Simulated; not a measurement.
# Sb6Sm8, PBE: a self-consistent calculation at fixed positions

Program: an electronic-structure code (development build), plane waves with its own PAW datasets. The cell matches entry 1538037 of the Crystallography Open Database, at 1.011 times its volume per atom.

## Input

Lengths are in Å, energies in eV and positions fractional. Keys for the starting density, mixing and convergence are left out.

```yaml
crystal:
  lattice:
    - [-4.666548, 4.666548, 4.666548]
    - [4.666548, -4.666548, 4.666548]
    - [4.666548, 4.666548, -4.666548]
  atoms:
    - { symbol: Sb, position: [0.25, 0.625, 0.375] }
    - { symbol: Sb, position: [0.375, 0.25, 0.625] }
    - { symbol: Sb, position: [0.75, 0.875, 0.125] }
    - { symbol: Sb, position: [0.125, 0.75, 0.875] }
    - { symbol: Sb, position: [0.625, 0.375, 0.25] }
    - { symbol: Sb, position: [0.875, 0.125, 0.75] }
    - { symbol: Sm, position: [0.148, 0.148, 0.148] }
    - { symbol: Sm, position: [0.852, 0.5, 0.0] }
    - { symbol: Sm, position: [0.5, 0.0, 0.352] }
    - { symbol: Sm, position: [0.0, 0.852, 0.5] }
    - { symbol: Sm, position: [0.352, 0.5, 0.0] }
    - { symbol: Sm, position: [0.648, 0.648, 0.648] }
    - { symbol: Sm, position: [0.0, 0.352, 0.5] }
    - { symbol: Sm, position: [0.5, 0.0, 0.852] }
kpoints:
  mp_grid: { grid: [3, 3, 3], shift: [0.5, 0.5, 0.5] }
magnetization:
  spin_polarized: false
scf:
  occupations: { method: fermi_dirac }
  lower_state_search: "off"
hamiltonian:
  pseudopotentials: { kind: paw }
  xc: pbe
basis:
  ecutwfc: 420
```

## Result

- Free energy: -104842.5228 eV per cell, -7488.7516 eV per atom (its zero depends on the PAW datasets)
- Energy extrapolated to zero smearing: -104839.3061 eV per cell
- Valence electrons: 218
- k-points at the start of the run: 4
- Spin: not polarised

Electrons near each atom are the smooth valence density's integral over a sphere (radii in Å: Sb 1.40, Sm 1.40). The spheres may overlap, only waves up to 11 Å⁻¹ are summed, and the values aren't ionic charges.

| Atom | Electrons |
|---|---|
| Sb 1 | 13.28 |
| Sb 2 | 13.28 |
| Sb 3 | 13.28 |
| Sb 4 | 13.28 |
| Sb 5 | 13.28 |
| Sb 6 | 13.28 |
| Sm 7 | 13.73 |
| Sm 8 | 13.73 |
| Sm 9 | 13.73 |
| Sm 10 | 13.73 |
| Sm 11 | 13.73 |
| Sm 12 | 13.73 |
| Sm 13 | 13.73 |
| Sm 14 | 13.73 |

Long-wave Fourier components of the smooth valence density, as its integral over the cell times exp(-iG·r), in electrons:

| h k l | d, Å | Re | Im |
|---|---|---|---|
| 0 1 1 | 3.810 | -5.81 | 9.86 |
| 0 1 -2 | 3.810 | -5.81 | 9.86 |
| 0 2 -1 | 3.810 | 5.81 | 9.86 |
| 1 0 1 | 3.810 | -5.81 | 9.86 |
| 1 0 -2 | 3.810 | 5.81 | -9.86 |
| 1 1 0 | 3.810 | -5.81 | 9.86 |
| 1 1 -2 | 3.810 | 5.81 | -9.86 |
| 1 -2 0 | 3.810 | -5.81 | 9.86 |
| 1 -2 1 | 3.810 | 5.81 | -9.86 |
| 2 0 -1 | 3.810 | -5.81 | -9.86 |
| 2 -1 0 | 3.810 | 5.81 | 9.86 |
| 2 -1 -1 | 3.810 | 5.81 | 9.86 |
| 0 0 2 | 3.300 | 7.85 | 0.00 |
| 0 2 0 | 3.300 | 7.85 | 0.00 |

This state isn't known to be the ground state.
